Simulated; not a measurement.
# TiSnO3, r2SCAN0: a self-consistent calculation at fixed positions

Program: an electronic-structure code (development build), plane waves with its own PAW datasets. The cell is a known structure type with other elements put in, at an estimated volume. It was generated, and needn't be a real material.

## Input

Lengths are in Å, energies in eV and positions fractional. Keys for the starting density, mixing and convergence are left out.

```yaml
crystal:
  lattice:
    - [3.65076169, 0.0, 0.0]
    - [0.0, 3.65076169, 0.0]
    - [0.0, 0.0, 3.65076169]
  atoms:
    - { symbol: Ti, position: [0.0, 0.0, 0.0], spin: 1.0 }
    - { symbol: Sn, position: [0.5, 0.5, 0.5] }
    - { symbol: O, position: [0.0, 0.5, 0.5] }
    - { symbol: O, position: [0.5, 0.0, 0.5] }
    - { symbol: O, position: [0.5, 0.5, 0.0] }
kpoints:
  mp_grid: { grid: [5, 5, 5], shift: [0, 0, 0] }
magnetization:
  spin_polarized: true
scf:
  occupations: { method: fermi_dirac }
hamiltonian:
  pseudopotentials: { kind: paw }
  xc: r2scan0
basis:
  ecutwfc: 500
```

## Result

- Free energy: -10243.5704 eV per cell, -2048.7141 eV per atom (its zero depends on the PAW datasets)
- Energy extrapolated to zero smearing: -10243.5704 eV per cell
- Valence electrons: 44
- k-points at the start of the run: 10
- Spin: collinear
- Total spin moment of the cell: about 2.0 μB

Electrons near each atom are the smooth valence density's integral over a sphere (radii in Å: Ti 1.40, Sn 1.40, O 0.95). The spheres may overlap, only waves up to 11 Å⁻¹ are summed, and the values aren't ionic charges. The spin moments are the program's own, from other spheres that don't overlap.

| Atom | Electrons | Spin moment, μB |
|---|---|---|
| Ti 1 | 10.54 | 1.69 |
| Sn 2 | 15.01 | 0.00 |
| O 3 | 6.08 | 0.02 |
| O 4 | 6.08 | 0.02 |
| O 5 | 6.08 | 0.02 |

Long-wave Fourier components of the smooth valence density, as the integral over the cell of the density times exp(-iG·r), in electrons:

| h k l | d, Å | Re | Im |
|---|---|---|---|
| 0 0 1 | 3.651 | -6.09 | 0.00 |
| 0 1 0 | 3.651 | -6.09 | 0.00 |
| 1 0 0 | 3.651 | -6.09 | 0.00 |
| 0 1 1 | 2.582 | 9.45 | 0.00 |
| 0 1 -1 | 2.582 | 9.45 | 0.00 |
| 1 0 1 | 2.582 | 9.45 | 0.00 |
| 1 0 -1 | 2.582 | 9.45 | 0.00 |
| 1 1 0 | 2.582 | 9.45 | 0.00 |
| 1 -1 0 | 2.582 | 9.45 | 0.00 |
| 1 1 1 | 2.108 | 9.56 | 0.00 |
| 1 1 -1 | 2.108 | 9.56 | 0.00 |
| 1 -1 1 | 2.108 | 9.56 | 0.00 |
| 1 -1 -1 | 2.108 | 9.56 | 0.00 |
| 0 0 2 | 1.825 | 17.5 | 0.00 |

This state isn't known to be the ground state. A hybrid can settle in a wrong state on a partly filled d or f shell, so these values are doubtful.
